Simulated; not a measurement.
# Zn3Ti2Ag, a composed functional: a self-consistent calculation at fixed positions

Program: an electronic-structure code (development build), plane waves with its own PAW datasets. The cell is a known structure type with other elements put in, at an estimated volume. It was generated, and needn't be a real material.

## Input

Lengths are in Å, energies in eV and positions fractional. Keys for the starting density, mixing and convergence are left out.

```yaml
crystal:
  lattice:
    - [3.55249, 0.0, 0.0]
    - [0.0, 3.55249, 0.0]
    - [0.0, 0.0, 7.826468]
  atoms:
    - { symbol: Zn, position: [0.0, 0.5, 0.3835] }
    - { symbol: Zn, position: [0.5, 0.0, 0.6165] }
    - { symbol: Ti, position: [0.0, 0.5, 0.7315] }
    - { symbol: Ti, position: [0.5, 0.0, 0.2685] }
    - { symbol: Zn, position: [0.5, 0.5, 0.0] }
    - { symbol: Ag, position: [0.0, 0.0, 0.0] }
kpoints:
  mp_grid: { grid: [3, 3, 2], shift: [0, 0, 0] }
magnetization:
  spin_polarized: false
scf:
  occupations: { method: fermi_dirac, width: 0.0177 }
hamiltonian:
  pseudopotentials: { kind: paw }
  xc: { exchange: pbe, correlation: pbe, exx: { coeff: 0.177 } }
basis:
  ecutwfc: 420
```

## Result

The hybrid ran on the mesh above. Its free energy and density were then corrected to a 5×5×3 mesh, by adding the change that a PBE run showed between the two meshes.

- Free energy: -22545.1631 eV per cell, -3757.5272 eV per atom (its zero depends on the PAW datasets)
- Valence electrons: 79
- k-points at the start of the run: 6
- Spin: not polarised

Electrons near each atom are the smooth valence density's integral over a sphere (radii in Å: Zn 1.40, Ti 1.40, Ag 1.40). The spheres may overlap, only waves up to 11 Å⁻¹ are summed, and the values aren't ionic charges.

| Atom | Electrons |
|---|---|
| Zn 1 | 11.35 |
| Zn 2 | 11.35 |
| Ti 3 | 10.78 |
| Ti 4 | 10.78 |
| Zn 5 | 11.62 |
| Ag 6 | 18.41 |

Long-wave Fourier components of the smooth valence density, as its integral over the cell times exp(-iG·r), in electrons:

| h k l | d, Å | Re | Im |
|---|---|---|---|
| 0 0 1 | 7.827 | 9.73 | 0.00 |
| 0 0 2 | 3.913 | 9.34 | 0.00 |
| 0 1 0 | 3.553 | 4.82 | 0.00 |
| 1 0 0 | 3.553 | 4.82 | 0.00 |
| 0 1 1 | 3.235 | 4.47 | -3.35 |
| 0 1 -1 | 3.235 | 4.47 | 3.35 |
| 1 0 1 | 3.235 | 4.47 | 3.35 |
| 1 0 -1 | 3.235 | 4.47 | -3.35 |
| 0 1 2 | 2.630 | 3.54 | -12.5 |
| 0 1 -2 | 2.630 | 3.54 | 12.5 |
| 1 0 2 | 2.630 | 3.54 | 12.5 |
| 1 0 -2 | 2.630 | 3.54 | -12.5 |
| 0 0 3 | 2.609 | 32.3 | 0.00 |
| 1 1 0 | 2.512 | -8.79 | 0.00 |

This state isn't known to be the ground state.
